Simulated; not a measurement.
# SnAs2S6K2, a composed functional: a self-consistent calculation at fixed positions

Program: an electronic-structure code (development build), plane waves with its own PAW datasets. The cell is disordered. It was generated, and needn't be a real material.

## Input

Lengths are in Å, energies in eV and positions fractional. Keys for the starting density, mixing and convergence are left out.

```yaml
crystal:
  lattice:
    - [6.606599, 0.609816, -0.018784]
    - [0.239516, 6.319188, -0.482194]
    - [-0.548536, -1.644402, 7.517727]
  atoms:
    - { symbol: Sn, position: [0.78, 0.364849, 0.431627] }
    - { symbol: As, position: [0.592811, 0.982097, 0.481094] }
    - { symbol: As, position: [0.714617, 0.911637, 0.124269] }
    - { symbol: S, position: [0.747112, 0.30109, 0.043532] }
    - { symbol: S, position: [0.197979, 0.607491, 0.479256] }
    - { symbol: S, position: [0.121574, 0.041459, 0.568611] }
    - { symbol: S, position: [0.592634, 0.719555, 0.716686] }
    - { symbol: S, position: [0.471606, 0.610985, 0.223559] }
    - { symbol: S, position: [0.441664, 0.14249, 0.817132] }
    - { symbol: K, position: [0.056245, 0.539019, 0.860082] }
    - { symbol: K, position: [0.214176, 0.117609, 0.175325] }
kpoints:
  mp_grid: { grid: [3, 3, 3], shift: [0.0, 0.5, 0.0] }
magnetization:
  spin_polarized: false
scf:
  occupations: { method: fermi_dirac }
  lower_state_search: "off"
hamiltonian:
  pseudopotentials: { kind: paw }
  xc: { exchange: r2scan, correlation: pbe }
basis:
  ecutwfc: 500
```

## Result

- Free energy: -24283.1899 eV per cell, -2207.5627 eV per atom (its zero depends on the PAW datasets)
- Energy extrapolated to zero smearing: -24283.0716 eV per cell
- Valence electrons: 98
- k-points at the start of the run: 14
- Spin: not polarised

Electrons near each atom are the smooth valence density's integral over a sphere (radii in Å: Sn 1.40, As 1.40, S 1.32, K 1.40). The spheres may overlap, only waves up to 11 Å⁻¹ are summed, and the values aren't ionic charges.

| Atom | Electrons |
|---|---|
| Sn 1 | 11.90 |
| As 2 | 13.57 |
| As 3 | 13.64 |
| S 4 | 5.09 |
| S 5 | 4.98 |
| S 6 | 4.98 |
| S 7 | 5.02 |
| S 8 | 5.02 |
| S 9 | 5.00 |
| K 10 | 7.82 |
| K 11 | 7.83 |

Long-wave Fourier components of the smooth valence density, as its integral over the cell times exp(-iG·r), in electrons:

| h k l | d, Å | Re | Im |
|---|---|---|---|
| 0 0 1 | 7.373 | -9.67 | -12.6 |
| 1 0 0 | 6.568 | -11.8 | 19.3 |
| 0 1 0 | 6.036 | 12.7 | -2.19 |
| 0 1 -1 | 5.486 | 1.55 | 10.3 |
| 1 0 -1 | 5.054 | -4.77 | -6.51 |
| 1 0 1 | 4.767 | 15.2 | 1.50 |
| 1 1 0 | 4.703 | -15.9 | -0.83 |
| 1 1 -1 | 4.538 | -3.10 | 12.8 |
| 1 -1 0 | 4.224 | -14.5 | 11.9 |
| 0 1 1 | 4.136 | -3.52 | -5.67 |
| 1 -1 1 | 3.945 | 20.6 | -4.47 |
| 0 0 2 | 3.686 | 12.1 | -3.92 |
| 0 1 -2 | 3.632 | -1.93 | 14.5 |
| 1 1 1 | 3.566 | -7.99 | 2.78 |

This state isn't known to be the ground state.
